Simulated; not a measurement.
# Er2S4Tl2, PBE +U: a self-consistent calculation at fixed positions

Program: an electronic-structure code (development build), plane waves with its own PAW datasets. The cell matches entry 1527313 of the Crystallography Open Database, at 0.968 times its volume per atom.

## Input

Lengths are in Å, energies in eV and positions fractional. Keys for the starting density, mixing and convergence are left out.

```yaml
crystal:
  lattice:
    - [0.0, 2.26206026, 14.79763759]
    - [-1.95900543, -1.13103013, 14.79763759]
    - [1.95900543, -1.13103013, 14.79763759]
  atoms:
    - { symbol: Er, position: [0.0, 0.0, 0.0], spin: 3.0 }
    - { symbol: Er, position: [0.5, 0.5, 0.5], spin: 3.0 }
    - { symbol: S, position: [0.135, 0.135, 0.135], spin: 0.0 }
    - { symbol: S, position: [0.635, 0.635, 0.635], spin: 0.0 }
    - { symbol: S, position: [0.365, 0.365, 0.365], spin: 0.0 }
    - { symbol: S, position: [0.865, 0.865, 0.865], spin: 0.0 }
    - { symbol: Tl, position: [0.25, 0.25, 0.25], spin: 0.0 }
    - { symbol: Tl, position: [0.75, 0.75, 0.75], spin: 0.0 }
kpoints:
  mp_grid: { grid: [5, 5, 5], shift: [0.5, 0.5, 0.5] }
magnetization:
  spin_polarized: true
scf:
  occupations: { method: fermi_dirac, width: 0.0197 }
  lower_state_search: full
hamiltonian:
  pseudopotentials: { kind: paw }
  xc: pbe
  hubbard:
    projectors: all-electron-ortho-atomic
    sites: [{ species: Er, l: f, u_eff: 3.45 }]
basis:
  ecutwfc: 420
```

## Result

- Free energy: -50681.2893 eV per cell, -6335.1612 eV per atom (its zero depends on the PAW datasets)
- Energy extrapolated to zero smearing: -50681.2893 eV per cell
- Valence electrons: 94
- k-points at the start of the run: 63 (the crystal's symmetry wasn't imposed)
- Spin: collinear
- Total spin moment of the cell: about 0.0 μB

Electrons near each atom are the smooth valence density's integral over a sphere (radii in Å: Er 1.40, S 1.32, Tl 1.40). The spheres may overlap, only waves up to 11 Å⁻¹ are summed, and the values aren't ionic charges. The spin moments are the program's own, from other spheres that don't overlap.

| Atom | Electrons | Spin moment, μB |
|---|---|---|
| Er 1 | 19.92 | -2.93 |
| Er 2 | 19.92 | 2.93 |
| S 3 | 5.42 | 0.01 |
| S 4 | 5.42 | -0.01 |
| S 5 | 5.42 | -0.01 |
| S 6 | 5.42 | 0.01 |
| Tl 7 | 11.16 | 0.00 |
| Tl 8 | 11.16 | 0.00 |

Long-wave Fourier components of the smooth valence density, as its integral over the cell times exp(-iG·r), in electrons:

| h k l | d, Å | Re | Im |
|---|---|---|---|
| 2 2 2 | 7.399 | 25.1 | 0.00 |
| 4 4 4 | 3.699 | 38.6 | 0.00 |
| 1 0 1 | 3.354 | 13.6 | 0.00 |
| 1 1 0 | 3.354 | 13.6 | 0.00 |
| 0 1 1 | 3.354 | 13.6 | 0.00 |
| 1 1 2 | 3.245 | 33.3 | 0.00 |
| 1 2 1 | 3.245 | 33.3 | 0.00 |
| 2 1 1 | 3.245 | 33.3 | 0.00 |
| 3 2 3 | 2.895 | 50.2 | 0.00 |
| 3 3 2 | 2.895 | 50.2 | 0.00 |
| 2 3 3 | 2.895 | 50.2 | 0.00 |
| 3 3 4 | 2.696 | 9.27 | 0.00 |
| 3 4 3 | 2.696 | 9.27 | 0.00 |
| 4 3 3 | 2.696 | 9.27 | 0.00 |

This state isn't known to be the ground state. An open f shell has many self-consistent states, and a run often ends in a higher one.
